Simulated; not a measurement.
# As4Te6, PBE: a self-consistent calculation at fixed positions

Program: an electronic-structure code (development build), plane waves with its own PAW datasets. The cell matches entry 9017368 of the Crystallography Open Database, at 0.985 times its volume per atom.

## Input

Lengths are in Å, energies in eV and positions fractional. Keys for the starting density, mixing and convergence are left out.

```yaml
crystal:
  lattice:
    - [0.0, 3.999591, 0.0]
    - [7.142383, -1.999796, 0.0]
    - [0.876718, 0.0, -9.809888]
  atoms:
    - { symbol: As, position: [0.2026, 0.4052, 0.8592] }
    - { symbol: As, position: [0.7974, 0.5948, 0.1408] }
    - { symbol: As, position: [0.6133, 0.2266, 0.5594] }
    - { symbol: As, position: [0.3867, 0.7734, 0.4406] }
    - { symbol: Te, position: [0.0289, 0.0578, 0.7132] }
    - { symbol: Te, position: [0.9711, 0.9422, 0.2868] }
    - { symbol: Te, position: [0.7777, 0.5554, 0.661] }
    - { symbol: Te, position: [0.2223, 0.4446, 0.339] }
    - { symbol: Te, position: [0.3744, 0.7488, 0.9645] }
    - { symbol: Te, position: [0.6256, 0.2512, 0.0355] }
kpoints:
  mp_grid: { grid: [5, 3, 2], shift: [0.0, 0.0, 0.0] }
magnetization:
  spin_polarized: false
scf:
  occupations: { method: fermi_dirac }
  lower_state_search: "off"
hamiltonian:
  pseudopotentials: { kind: paw }
  xc: pbe
basis:
  ecutwfc: 420
```

## Result

- Free energy: -61304.2508 eV per cell, -6130.4251 eV per atom (its zero depends on the PAW datasets)
- Energy extrapolated to zero smearing: -61304.2401 eV per cell
- Valence electrons: 156
- k-points at the start of the run: 16
- Spin: not polarised

Electrons near each atom are the smooth valence density's integral over a sphere (radii in Å: As 1.40, Te 1.40). The spheres may overlap, only waves up to 11 Å⁻¹ are summed, and the values aren't ionic charges.

| Atom | Electrons |
|---|---|
| As 1 | 13.85 |
| As 2 | 13.85 |
| As 3 | 13.86 |
| As 4 | 13.86 |
| Te 5 | 14.04 |
| Te 6 | 14.04 |
| Te 7 | 14.07 |
| Te 8 | 14.07 |
| Te 9 | 14.06 |
| Te 10 | 14.06 |

Long-wave Fourier components of the smooth valence density, as its integral over the cell times exp(-iG·r), in electrons:

| h k l | d, Å | Re | Im |
|---|---|---|---|
| 0 0 1 | 9.810 | -2.02 | 0.00 |
| 0 1 0 | 7.114 | -19.1 | 0.00 |
| 0 1 1 | 6.019 | 6.64 | 0.00 |
| 0 1 -1 | 5.530 | -26.1 | 0.00 |
| 0 0 2 | 4.905 | 2.57 | 0.00 |
| 0 1 2 | 4.217 | -13.2 | 0.00 |
| 0 1 -2 | 3.880 | 5.64 | 0.00 |
| 1 0 0 | 3.850 | -0.42 | 0.00 |
| 1 -1 0 | 3.850 | -0.42 | 0.00 |
| 1 0 1 | 3.614 | -1.56 | 0.00 |
| 1 -1 -1 | 3.614 | -1.56 | 0.00 |
| 0 2 0 | 3.557 | -1.94 | 0.00 |
| 1 0 -1 | 3.555 | -2.20 | 0.00 |
| 1 -1 1 | 3.555 | -2.20 | 0.00 |

This state isn't known to be the ground state.
